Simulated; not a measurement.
# YOsIrSi2, r2SCAN: a self-consistent calculation at fixed positions

Program: an electronic-structure code (development build), plane waves with its own PAW datasets. The cell is a crystal's, with a point defect. It was generated, and needn't be a real material.

## Input

Lengths are in Å, energies in eV and positions fractional. Keys for the starting density, mixing and convergence are left out.

```yaml
crystal:
  lattice:
    - [0.00851, 3.958519, -0.017278]
    - [3.949318, 0.00851, 0.076455]
    - [1.885421, 2.004643, -4.831909]
  atoms:
    - { symbol: "Y", position: [0.984008, 0.977876, 0.064598] }
    - { symbol: Os, position: [0.738634, 0.201997, 0.546888] }
    - { symbol: Ir, position: [0.293984, 0.790147, 0.496987] }
    - { symbol: Si, position: [0.344632, 0.336727, 0.327487] }
    - { symbol: Si, position: [0.628603, 0.609971, 0.76711] }
kpoints:
  mp_grid: { grid: [5, 5, 4], shift: [0.5, 0.0, 0.0] }
magnetization:
  spin_polarized: false
scf:
  occupations: { method: fermi_dirac }
  lower_state_search: "off"
hamiltonian:
  pseudopotentials: { kind: paw }
  xc: r2scan
basis:
  ecutwfc: 500
```

## Result

- Free energy: -28486.5715 eV per cell, -5697.3143 eV per atom (its zero depends on the PAW datasets)
- Energy extrapolated to zero smearing: -28486.5501 eV per cell
- Valence electrons: 52
- k-points at the start of the run: 51
- Spin: not polarised

Electrons near each atom are the smooth valence density's integral over a sphere (radii in Å: Y 1.40, Os 1.40, Ir 1.40, Si 1.40). The spheres may overlap, only waves up to 11 Å⁻¹ are summed, and the values aren't ionic charges.

| Atom | Electrons |
|---|---|
| Y 1 | 8.98 |
| Os 2 | 15.73 |
| Ir 3 | 16.91 |
| Si 4 | 5.22 |
| Si 5 | 4.43 |

Long-wave Fourier components of the smooth valence density, as its integral over the cell times exp(-iG·r), in electrons:

| h k l | d, Å | Re | Im |
|---|---|---|---|
| 0 0 1 | 4.859 | -19.6 | 0.56 |
| 0 1 0 | 3.707 | 10.5 | 1.50 |
| 1 0 1 | 3.677 | 4.53 | -0.70 |
| 1 0 0 | 3.655 | 0.19 | 0.01 |
| 0 1 1 | 3.609 | 1.27 | -1.97 |
| 1 1 1 | 2.801 | -10.1 | 3.07 |
| 1 -1 0 | 2.789 | -11.0 | 1.85 |
| 0 1 -1 | 2.553 | -1.87 | 0.96 |
| 1 0 2 | 2.518 | 5.85 | -4.77 |
| 1 0 -1 | 2.496 | 9.56 | 3.26 |
| 0 1 2 | 2.458 | 3.67 | -2.02 |
| 1 -1 1 | 2.454 | 17.5 | -5.27 |
| 1 1 0 | 2.449 | 17.1 | -0.52 |
| 0 0 2 | 2.429 | 15.5 | -5.87 |

This state isn't known to be the ground state.
